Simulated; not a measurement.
# Si2YNi3, PBE: a self-consistent calculation at fixed positions

Program: an electronic-structure code (development build), plane waves with its own PAW datasets. The cell is a known structure type with other elements put in, then strained and with its atoms displaced. It was generated, and needn't be a real material.

## Input

Lengths are in Å, energies in eV and positions fractional. Keys for the starting density, mixing and convergence are left out.

```yaml
crystal:
  lattice:
    - [2.815497, 4.678815, 0.007511]
    - [2.845194, -4.69598, 0.010941]
    - [0.010889, 0.001066, -3.054477]
  atoms:
    - { symbol: Si, position: [0.332343, 0.683762, 0.000971] }
    - { symbol: Si, position: [0.703984, 0.347959, 0.004902] }
    - { symbol: "Y", position: [0.002153, 0.996888, 0.99448] }
    - { symbol: Ni, position: [0.478295, 0.000814, 0.506201] }
    - { symbol: Ni, position: [0.003493, 0.494901, 0.4958] }
    - { symbol: Ni, position: [0.487427, 0.492564, 0.495081] }
kpoints:
  mp_grid: { grid: [4, 4, 6], shift: [0.5, 0.5, 0.0] }
magnetization:
  spin_polarized: false
scf:
  occupations: { method: fermi_dirac }
  lower_state_search: "off"
hamiltonian:
  pseudopotentials: { kind: paw }
  xc: pbe
basis:
  ecutwfc: 420
```

## Result

- Free energy: -22642.3115 eV per cell, -3773.7186 eV per atom (its zero depends on the PAW datasets)
- Energy extrapolated to zero smearing: -22642.2508 eV per cell
- Valence electrons: 73
- k-points at the start of the run: 48
- Spin: not polarised

Electrons near each atom are the smooth valence density's integral over a sphere (radii in Å: Si 1.40, Y 1.40, Ni 1.38). The spheres may overlap, only waves up to 11 Å⁻¹ are summed, and the values aren't ionic charges.

| Atom | Electrons |
|---|---|
| Si 1 | 4.30 |
| Si 2 | 4.24 |
| Y 3 | 9.00 |
| Ni 4 | 18.23 |
| Ni 5 | 18.45 |
| Ni 6 | 18.15 |

Long-wave Fourier components of the smooth valence density, as its integral over the cell times exp(-iG·r), in electrons:

| h k l | d, Å | Re | Im |
|---|---|---|---|
| 0 1 0 | 4.859 | -10.5 | -0.95 |
| 1 0 0 | 4.832 | -9.83 | -3.70 |
| 1 -1 0 | 4.687 | -10.9 | -1.09 |
| 0 0 1 | 3.054 | -33.7 | -0.12 |
| 1 1 0 | 2.830 | -6.67 | -0.64 |
| 1 -2 0 | 2.743 | -6.72 | -2.93 |
| 2 -1 0 | 2.729 | -7.28 | 2.64 |
| 0 1 -1 | 2.586 | 16.3 | -0.19 |
| 0 1 1 | 2.586 | 16.2 | 2.60 |
| 1 0 1 | 2.583 | 16.3 | 2.69 |
| 1 0 -1 | 2.581 | 16.2 | 3.25 |
| 1 -1 1 | 2.560 | 16.0 | 0.17 |
| 1 -1 -1 | 2.558 | 15.8 | 0.93 |
| 0 2 0 | 2.430 | 39.6 | 2.06 |

This state isn't known to be the ground state.
